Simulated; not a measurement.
# Sr4In4P4NBr, a composed functional: a self-consistent calculation at fixed positions

Program: an electronic-structure code (development build), plane waves with its own PAW datasets. The cell is a stack of two films. It was generated, and needn't be a real material.

## Input

Lengths are in Å, energies in eV and positions fractional. Keys for the starting density, mixing and convergence are left out.

```yaml
crystal:
  lattice:
    - [4.114553, 0.05514, -0.059987]
    - [-2.009523, 3.497286, 0.112711]
    - [-0.384737, 0.612593, 25.962567]
  atoms:
    - { symbol: Sr, position: [0.75591, 0.803358, 0.180305] }
    - { symbol: Sr, position: [0.799047, 0.828826, 0.52953] }
    - { symbol: In, position: [0.431864, 0.093741, 0.302073] }
    - { symbol: In, position: [0.108631, 0.480441, 0.648602] }
    - { symbol: In, position: [0.421831, 0.141587, 0.407932] }
    - { symbol: In, position: [0.082618, 0.481038, 0.051931] }
    - { symbol: P, position: [0.130065, 0.45643, 0.250526] }
    - { symbol: P, position: [0.38963, 0.121672, 0.604879] }
    - { symbol: P, position: [0.10463, 0.416982, 0.452745] }
    - { symbol: P, position: [0.427464, 0.140679, 0.101245] }
    - { symbol: Sr, position: [0.145137, 0.382278, 0.94296] }
    - { symbol: Sr, position: [0.765532, 0.702095, 0.837343] }
    - { symbol: "N", position: [0.475736, 0.078231, 0.892739] }
    - { symbol: Br, position: [0.103647, 0.413671, 0.756958] }
kpoints:
  mp_grid: { grid: [5, 5, 1], shift: [0.0, 0.5, 0.0] }
magnetization:
  spin_polarized: false
scf:
  occupations: { method: methfessel_paxton, width: 0.0352 }
  lower_state_search: "off"
hamiltonian:
  pseudopotentials: { kind: paw }
  xc: { exchange: b88, correlation: pbe }
basis:
  ecutwfc: 420
```

## Result

- Free energy: -42922.0485 eV per cell, -3065.8606 eV per atom (its zero depends on the PAW datasets)
- Energy extrapolated to zero smearing: -42922.0482 eV per cell
- Valence electrons: 124
- k-points at the start of the run: 13
- Spin: not polarised

Electrons near each atom are the smooth valence density's integral over a sphere (radii in Å: Sr 1.40, In 1.40, P 1.39, N 1.02, Br 1.40). The spheres may overlap, only waves up to 11 Å⁻¹ are summed, and the values aren't ionic charges.

| Atom | Electrons |
|---|---|
| Sr 1 | 8.09 |
| Sr 2 | 8.10 |
| In 3 | 11.44 |
| In 4 | 11.48 |
| In 5 | 11.52 |
| In 6 | 11.51 |
| P 7 | 4.49 |
| P 8 | 4.56 |
| P 9 | 4.57 |
| P 10 | 4.43 |
| Sr 11 | 8.11 |
| Sr 12 | 8.07 |
| N 13 | 4.60 |
| Br 14 | 6.11 |

Long-wave Fourier components of the smooth valence density, as its integral over the cell times exp(-iG·r), in electrons:

| h k l | d, Å | Re | Im |
|---|---|---|---|
| 0 0 1 | 25.932 | -1.95 | -4.53 |
| 0 0 2 | 12.966 | 3.19 | 2.43 |
| 0 0 3 | 8.644 | 3.75 | 3.27 |
| 0 0 4 | 6.483 | -10.2 | -2.78 |
| 0 0 5 | 5.186 | -1.59 | -16.0 |
| 0 0 6 | 4.322 | -5.90 | 3.35 |
| 0 0 7 | 3.705 | -5.40 | -3.62 |
| 1 0 0 | 3.595 | 3.15 | -14.6 |
| 1 0 -1 | 3.562 | 9.84 | -13.8 |
| 1 0 1 | 3.560 | 7.67 | 15.6 |
| 0 1 0 | 3.521 | -6.58 | -11.3 |
| 0 1 1 | 3.511 | -16.8 | -12.5 |
| 1 -1 0 | 3.508 | -10.4 | 2.26 |
| 1 -1 -1 | 3.500 | 10.3 | 8.74 |

This state isn't known to be the ground state.
